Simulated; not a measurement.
# PrCa7S8, PBE +U: a self-consistent calculation at fixed positions

Program: an electronic-structure code (development build), plane waves with its own PAW datasets. The cell is a crystal's, with a point defect. It was generated, and needn't be a real material.

## Input

Lengths are in Å, energies in eV and positions fractional. Keys for the starting density, mixing and convergence are left out.

```yaml
crystal:
  lattice:
    - [0.0, 5.69675455, 5.69675455]
    - [5.69675455, 0.0, 5.69675455]
    - [5.69675455, 5.69675455, 0.0]
  atoms:
    - { symbol: Pr, position: [0.0, 0.0, 0.0], spin: 2.0 }
    - { symbol: Ca, position: [0.0, 0.0, 0.5] }
    - { symbol: Ca, position: [0.0, 0.5, 0.0] }
    - { symbol: Ca, position: [0.0, 0.5, 0.5] }
    - { symbol: Ca, position: [0.5, 0.0, 0.0] }
    - { symbol: Ca, position: [0.5, 0.0, 0.5] }
    - { symbol: Ca, position: [0.5, 0.5, 0.0] }
    - { symbol: Ca, position: [0.5, 0.5, 0.5] }
    - { symbol: S, position: [0.25, 0.25, 0.25] }
    - { symbol: S, position: [0.24797761, 0.24797761, 0.75202239] }
    - { symbol: S, position: [0.24797761, 0.75202239, 0.24797761] }
    - { symbol: S, position: [0.24797761, 0.75202239, 0.75202239] }
    - { symbol: S, position: [0.75202239, 0.24797761, 0.24797761] }
    - { symbol: S, position: [0.75202239, 0.24797761, 0.75202239] }
    - { symbol: S, position: [0.75202239, 0.75202239, 0.24797761] }
    - { symbol: S, position: [0.75, 0.75, 0.75] }
kpoints:
  mp_grid: { grid: [3, 3, 3], shift: [0.0, 0.0, 0.0] }
magnetization:
  spin_polarized: true
scf:
  occupations: { method: fermi_dirac, width: 0.038 }
hamiltonian:
  pseudopotentials: { kind: paw }
  xc: pbe
  hubbard:
    projectors: all-electron-ortho-atomic
    sites: [{ species: Pr, l: f, u_eff: 6.43 }]
basis:
  ecutwfc: 420
total_charge: 1
```

## Result

- Free energy: -26911.3951 eV per cell, -1681.9622 eV per atom (its zero depends on the PAW datasets)
- Energy extrapolated to zero smearing: -26911.3951 eV per cell
- Valence electrons: 130
- k-points at the start of the run: 14 (the crystal's symmetry wasn't imposed)
- Spin: collinear
- Total spin moment of the cell: about 2.0 μB

Electrons near each atom are the smooth valence density's integral over a sphere (radii in Å: Pr 1.40, Ca 1.40, S 1.32). The spheres may overlap, only waves up to 11 Å⁻¹ are summed, and the values aren't ionic charges. The spin moments are the program's own, from other spheres that don't overlap.

| Atom | Electrons | Spin moment, μB |
|---|---|---|
| Pr 1 | 10.33 | 1.97 |
| Ca 2 | 8.44 | 0.00 |
| Ca 3 | 8.44 | 0.00 |
| Ca 4 | 8.44 | 0.00 |
| Ca 5 | 8.44 | 0.00 |
| Ca 6 | 8.44 | 0.00 |
| Ca 7 | 8.44 | 0.00 |
| Ca 8 | 8.41 | 0.00 |
| S 9 | 5.38 | 0.00 |
| S 10 | 5.40 | -0.01 |
| S 11 | 5.40 | -0.01 |
| S 12 | 5.40 | -0.01 |
| S 13 | 5.40 | -0.01 |
| S 14 | 5.40 | -0.01 |
| S 15 | 5.40 | -0.01 |
| S 16 | 5.38 | 0.00 |

Eigenvalues of the Hubbard occupation matrices (spin up; spin down):

- Pr 1 4f: 0.00 0.01 0.01 0.02 0.02 1.00 1.00; 0.00 0.00 0.00 0.00 0.01 0.01 0.01

Long-wave Fourier components of the smooth valence density, as its integral over the cell times exp(-iG·r), in electrons:

| h k l | d, Å | Re | Im |
|---|---|---|---|
| 0 0 1 | 6.578 | 2.39 | 0.00 |
| 0 1 0 | 6.578 | 2.39 | 0.00 |
| 1 0 0 | 6.578 | 2.39 | 0.00 |
| 1 1 1 | 6.578 | 2.39 | 0.00 |
| 0 1 1 | 5.697 | 1.61 | 0.00 |
| 1 0 1 | 5.697 | 1.60 | 0.00 |
| 1 1 0 | 5.697 | 1.61 | 0.00 |
| 0 1 -1 | 4.028 | 0.88 | 0.00 |
| 1 0 -1 | 4.028 | 0.89 | 0.00 |
| 1 1 2 | 4.028 | 0.88 | 0.00 |
| 1 2 1 | 4.028 | 0.89 | 0.00 |
| 1 -1 0 | 4.028 | 0.88 | 0.00 |
| 2 1 1 | 4.028 | 0.88 | 0.00 |
| 0 1 2 | 3.435 | 0.29 | 0.00 |

This state isn't known to be the ground state. An open f shell has many self-consistent states, and a run often ends in a higher one.
